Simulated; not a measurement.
# VF5Cs2Tl, PBE: a self-consistent calculation at fixed positions

Program: an electronic-structure code (development build), plane waves with its own PAW datasets. The cell is a crystal's, with a point defect. It was generated, and needn't be a real material.

## Input

Lengths are in Å, energies in eV and positions fractional. Keys for the starting density, mixing and convergence are left out.

```yaml
crystal:
  lattice:
    - [-0.006956, 4.430126, 4.560953]
    - [4.420094, 0.015706, 4.538291]
    - [4.466636, 4.454006, -0.030837]
  atoms:
    - { symbol: V, position: [0.98548, 0.019962, 0.991011] }
    - { symbol: F, position: [0.794151, 0.225398, 0.218784] }
    - { symbol: F, position: [0.204197, 0.791009, 0.791377] }
    - { symbol: F, position: [0.795443, 0.201567, 0.802318] }
    - { symbol: F, position: [0.216214, 0.220259, 0.777402] }
    - { symbol: F, position: [0.806047, 0.769128, 0.23089] }
    - { symbol: Cs, position: [0.244373, 0.245724, 0.229846] }
    - { symbol: Cs, position: [0.737195, 0.774721, 0.733273] }
    - { symbol: Tl, position: [0.492324, 0.513177, 0.494197] }
kpoints:
  mp_grid: { grid: [4, 4, 4], shift: [0.0, 0.5, 0.5] }
magnetization:
  spin_polarized: false
scf:
  occupations: { method: fermi_dirac }
  lower_state_search: "off"
hamiltonian:
  pseudopotentials: { kind: paw }
  xc: pbe
basis:
  ecutwfc: 420
```

## Result

- Free energy: -29745.4048 eV per cell, -3305.0450 eV per atom (its zero depends on the PAW datasets)
- Energy extrapolated to zero smearing: -29745.1972 eV per cell
- Valence electrons: 79
- k-points at the start of the run: 32
- Spin: not polarised

Electrons near each atom are the smooth valence density's integral over a sphere (radii in Å: V 1.40, F 0.96, Cs 1.40, Tl 1.40). The spheres may overlap, only waves up to 11 Å⁻¹ are summed, and the values aren't ionic charges.

| Atom | Electrons |
|---|---|
| V 1 | 13.49 |
| F 2 | 6.72 |
| F 3 | 6.72 |
| F 4 | 6.81 |
| F 5 | 6.71 |
| F 6 | 6.70 |
| Cs 7 | 6.71 |
| Cs 8 | 6.71 |
| Tl 9 | 11.23 |

Long-wave Fourier components of the smooth valence density, as its integral over the cell times exp(-iG·r), in electrons:

| h k l | d, Å | Re | Im |
|---|---|---|---|
| 0 0 1 | 5.213 | 7.63 | 6.20 |
| 1 0 0 | 5.175 | 9.35 | 6.37 |
| 1 1 1 | 5.166 | 7.29 | 5.85 |
| 0 1 0 | 5.141 | 8.19 | -6.74 |
| 1 1 0 | 4.565 | 16.7 | -0.67 |
| 0 1 1 | 4.447 | 16.8 | -0.78 |
| 1 0 1 | 4.434 | 29.1 | 2.57 |
| 1 0 -1 | 3.204 | 8.24 | 0.31 |
| 0 1 -1 | 3.183 | 18.3 | -7.85 |
| 2 1 1 | 3.178 | 19.5 | 6.08 |
| 1 2 1 | 3.166 | 7.31 | 0.45 |
| 1 1 2 | 3.154 | 18.4 | 5.94 |
| 1 -1 0 | 3.126 | 18.4 | 4.98 |
| 1 1 -1 | 2.751 | 0.88 | -5.18 |

This state isn't known to be the ground state.
